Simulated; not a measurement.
# Ge4Rh4Zr4, revPBE: a self-consistent calculation at fixed positions

Program: an electronic-structure code (development build), plane waves with its own PAW datasets. The cell is a known structure type with other elements put in, at an estimated volume. It was generated, and needn't be a real material.

## Input

Lengths are in Å, energies in eV and positions fractional. Keys for the starting density, mixing and convergence are left out.

```yaml
crystal:
  lattice:
    - [6.484331, 0.0, 0.0]
    - [0.0, 4.025906, 0.0]
    - [0.0, 0.0, 7.016627]
  atoms:
    - { symbol: Ge, position: [0.8368, 0.25, 0.5688] }
    - { symbol: Ge, position: [0.6632, 0.75, 0.0688] }
    - { symbol: Ge, position: [0.3368, 0.25, 0.9312] }
    - { symbol: Ge, position: [0.1632, 0.75, 0.4312] }
    - { symbol: Rh, position: [0.219, 0.25, 0.6166] }
    - { symbol: Rh, position: [0.281, 0.75, 0.1166] }
    - { symbol: Rh, position: [0.719, 0.25, 0.8834] }
    - { symbol: Rh, position: [0.781, 0.75, 0.3834] }
    - { symbol: Zr, position: [0.0, 0.25, 0.1913] }
    - { symbol: Zr, position: [0.5, 0.75, 0.6913] }
    - { symbol: Zr, position: [0.5, 0.25, 0.3087] }
    - { symbol: Zr, position: [0.0, 0.75, 0.8087] }
kpoints:
  mp_grid: { grid: [3, 5, 3], shift: [0.0, 0.5, 0.0] }
magnetization:
  spin_polarized: false
scf:
  occupations: { method: fermi_dirac }
  lower_state_search: "off"
hamiltonian:
  pseudopotentials: { kind: paw }
  xc: revpbe
basis:
  ecutwfc: 420
```

## Result

- Free energy: -59591.0578 eV per cell, -4965.9215 eV per atom (its zero depends on the PAW datasets)
- Energy extrapolated to zero smearing: -59590.9448 eV per cell
- Valence electrons: 172
- k-points at the start of the run: 12
- Spin: not polarised

Electrons near each atom are the smooth valence density's integral over a sphere (radii in Å: Ge 1.40, Rh 1.40, Zr 1.40). The spheres may overlap, only waves up to 11 Å⁻¹ are summed, and the values aren't ionic charges.

| Atom | Electrons |
|---|---|
| Ge 1 | 13.66 |
| Ge 2 | 13.66 |
| Ge 3 | 13.66 |
| Ge 4 | 13.66 |
| Rh 5 | 16.85 |
| Rh 6 | 16.85 |
| Rh 7 | 16.85 |
| Rh 8 | 16.85 |
| Zr 9 | 10.18 |
| Zr 10 | 10.18 |
| Zr 11 | 10.18 |
| Zr 12 | 10.18 |

Long-wave Fourier components of the smooth valence density, as its integral over the cell times exp(-iG·r), in electrons:

| h k l | d, Å | Re | Im |
|---|---|---|---|
| 1 0 1 | 4.762 | -17.6 | 0.00 |
| 1 0 -1 | 4.762 | -17.6 | 0.00 |
| 0 0 2 | 3.508 | 11.6 | 0.00 |
| 0 1 1 | 3.492 | 23.9 | 0.00 |
| 0 1 -1 | 3.492 | -23.9 | 0.00 |
| 2 0 0 | 3.242 | -35.2 | 0.00 |
| 1 0 2 | 3.086 | -17.4 | 0.00 |
| 1 0 -2 | 3.086 | 17.4 | 0.00 |
| 1 1 1 | 3.075 | 1.46 | 0.00 |
| 1 1 -1 | 3.075 | 1.46 | 0.00 |
| 1 -1 1 | 3.075 | -1.46 | 0.00 |
| 1 -1 -1 | 3.075 | -1.46 | 0.00 |
| 2 0 1 | 2.943 | -3.52 | 0.00 |
| 2 0 -1 | 2.943 | 3.52 | 0.00 |

This state isn't known to be the ground state.
